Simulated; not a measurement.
# Gd2O2Sn2, a composed functional: a self-consistent calculation at fixed positions

Program: an electronic-structure code (development build), plane waves with its own PAW datasets. The cell is a known structure type with other elements put in, at an estimated volume. It was generated, and needn't be a real material.

## Input

Lengths are in Å, energies in eV and positions fractional. Keys for the starting density, mixing and convergence are left out.

```yaml
crystal:
  lattice:
    - [3.95699414, 0.0, 0.0]
    - [0.0, 3.95699414, 0.0]
    - [0.0, 0.0, 6.67902805]
  atoms:
    - { symbol: Gd, position: [0.0, 0.5, 0.18] }
    - { symbol: Gd, position: [0.5, 0.0, 0.82] }
    - { symbol: O, position: [0.0, 0.0, 0.0] }
    - { symbol: O, position: [0.5, 0.5, 0.0] }
    - { symbol: Sn, position: [0.0, 0.5, 0.64] }
    - { symbol: Sn, position: [0.5, 0.0, 0.36] }
kpoints:
  mp_grid: { grid: [5, 5, 3], shift: [0.5, 0.5, 0.5] }
magnetization:
  spin_polarized: false
scf:
  occupations: { method: gaussian, width: 0.0292 }
  lower_state_search: "off"
hamiltonian:
  pseudopotentials: { kind: paw }
  xc: { exchange: slater, correlation: lda }
basis:
  ecutwfc: 420
```

## Result

- Free energy: -31114.9961 eV per cell, -5185.8327 eV per atom (its zero depends on the PAW datasets)
- Energy extrapolated to zero smearing: -31114.9746 eV per cell
- Valence electrons: 76
- k-points at the start of the run: 12
- Spin: not polarised

Electrons near each atom are the smooth valence density's integral over a sphere (radii in Å: Gd 1.40, O 0.95, Sn 1.40). The spheres may overlap, only waves up to 11 Å⁻¹ are summed, and the values aren't ionic charges.

| Atom | Electrons |
|---|---|
| Gd 1 | 16.11 |
| Gd 2 | 16.11 |
| O 3 | 5.62 |
| O 4 | 5.62 |
| Sn 5 | 12.34 |
| Sn 6 | 12.34 |

Long-wave Fourier components of the smooth valence density, as its integral over the cell times exp(-iG·r), in electrons:

| h k l | d, Å | Re | Im |
|---|---|---|---|
| 0 0 1 | 6.679 | 9.13 | 0.00 |
| 0 1 1 | 3.404 | 0.00 | 7.21 |
| 0 1 -1 | 3.404 | 0.00 | -7.21 |
| 1 0 1 | 3.404 | 0.00 | -7.21 |
| 1 0 -1 | 3.404 | 0.00 | 7.21 |
| 0 0 2 | 3.340 | -8.47 | 0.00 |
| 1 1 0 | 2.798 | -26.5 | 0.00 |
| 1 -1 0 | 2.798 | -26.5 | 0.00 |
| 1 1 1 | 2.581 | 9.20 | 0.00 |
| 1 1 -1 | 2.581 | 9.20 | 0.00 |
| 1 -1 1 | 2.581 | 9.20 | 0.00 |
| 1 -1 -1 | 2.581 | 9.20 | 0.00 |
| 0 1 2 | 2.552 | 0.00 | 27.6 |
| 0 1 -2 | 2.552 | 0.00 | -27.6 |

This state isn't known to be the ground state.
